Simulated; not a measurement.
# Mo6Se8Sn, r2SCAN: a self-consistent calculation at fixed positions

Program: an electronic-structure code (development build), plane waves with its own PAW datasets. The cell is disordered. It was generated, and needn't be a real material.

## Input

Lengths are in Å, energies in eV and positions fractional. Keys for the starting density, mixing and convergence are left out.

```yaml
crystal:
  lattice:
    - [7.158802, 1.237398, -0.301451]
    - [1.036829, 6.757928, 0.028365]
    - [0.283025, -0.027273, 6.877465]
  atoms:
    - { symbol: Mo, position: [0.933017, 0.060021, 0.280141] }
    - { symbol: Mo, position: [0.683056, 0.370478, 0.695406] }
    - { symbol: Mo, position: [0.392434, 0.940619, 0.684128] }
    - { symbol: Mo, position: [0.742519, 0.964459, 0.913597] }
    - { symbol: Mo, position: [0.431602, 0.278809, 0.378911] }
    - { symbol: Mo, position: [0.07489, 0.748526, 0.610078] }
    - { symbol: Se, position: [0.379972, 0.006063, 0.091439] }
    - { symbol: Se, position: [0.154303, 0.752111, 0.011815] }
    - { symbol: Se, position: [0.05486, 0.508657, 0.252429] }
    - { symbol: Se, position: [0.050504, 0.134905, 0.902211] }
    - { symbol: Se, position: [0.380982, 0.371578, 0.9754] }
    - { symbol: Se, position: [0.936526, 0.535432, 0.895531] }
    - { symbol: Sn, position: [0.716275, 0.734062, 0.422295] }
    - { symbol: Se, position: [0.076023, 0.280304, 0.55808] }
    - { symbol: Se, position: [0.362271, 0.709663, 0.326033] }
kpoints:
  mp_grid: { grid: [3, 3, 3], shift: [0.0, 0.0, 0.0] }
magnetization:
  spin_polarized: false
scf:
  occupations: { method: cold, width: 0.0487 }
  lower_state_search: "off"
hamiltonian:
  pseudopotentials: { kind: paw }
  xc: r2scan
basis:
  ecutwfc: 500
```

## Result

- Free energy: -79651.4871 eV per cell, -5310.0991 eV per atom (its zero depends on the PAW datasets)
- Energy extrapolated to zero smearing: -79651.4862 eV per cell
- Valence electrons: 226
- k-points at the start of the run: 14
- Spin: not polarised

Electrons near each atom are the smooth valence density's integral over a sphere (radii in Å: Mo 1.40, Se 1.40, Sn 1.40). The spheres may overlap, only waves up to 11 Å⁻¹ are summed, and the values aren't ionic charges.

| Atom | Electrons |
|---|---|
| Mo 1 | 12.18 |
| Mo 2 | 12.15 |
| Mo 3 | 12.24 |
| Mo 4 | 12.21 |
| Mo 5 | 12.17 |
| Mo 6 | 12.28 |
| Se 7 | 15.12 |
| Se 8 | 15.25 |
| Se 9 | 15.14 |
| Se 10 | 15.20 |
| Se 11 | 15.00 |
| Se 12 | 15.16 |
| Sn 13 | 12.18 |
| Se 14 | 15.09 |
| Se 15 | 15.09 |

Long-wave Fourier components of the smooth valence density, as its integral over the cell times exp(-iG·r), in electrons:

| h k l | d, Å | Re | Im |
|---|---|---|---|
| 1 0 0 | 6.895 | 24.7 | -31.5 |
| 0 0 1 | 6.883 | 14.1 | -1.10 |
| 0 1 0 | 6.484 | 1.76 | 2.53 |
| 1 1 0 | 5.714 | -11.2 | 1.47 |
| 1 0 -1 | 4.881 | 22.9 | -21.0 |
| 1 0 1 | 4.862 | -9.13 | -1.51 |
| 0 1 1 | 4.737 | 23.8 | 0.89 |
| 0 1 -1 | 4.702 | -1.71 | -6.04 |
| 1 1 1 | 4.404 | 12.8 | 15.7 |
| 1 1 -1 | 4.390 | -11.3 | 14.4 |
| 1 -1 0 | 4.116 | -15.3 | -2.85 |
| 2 1 0 | 3.546 | -4.71 | -12.1 |
| 1 -1 -1 | 3.544 | -24.1 | -8.87 |
| 1 -1 1 | 3.522 | 8.12 | -10.7 |

This state isn't known to be the ground state.
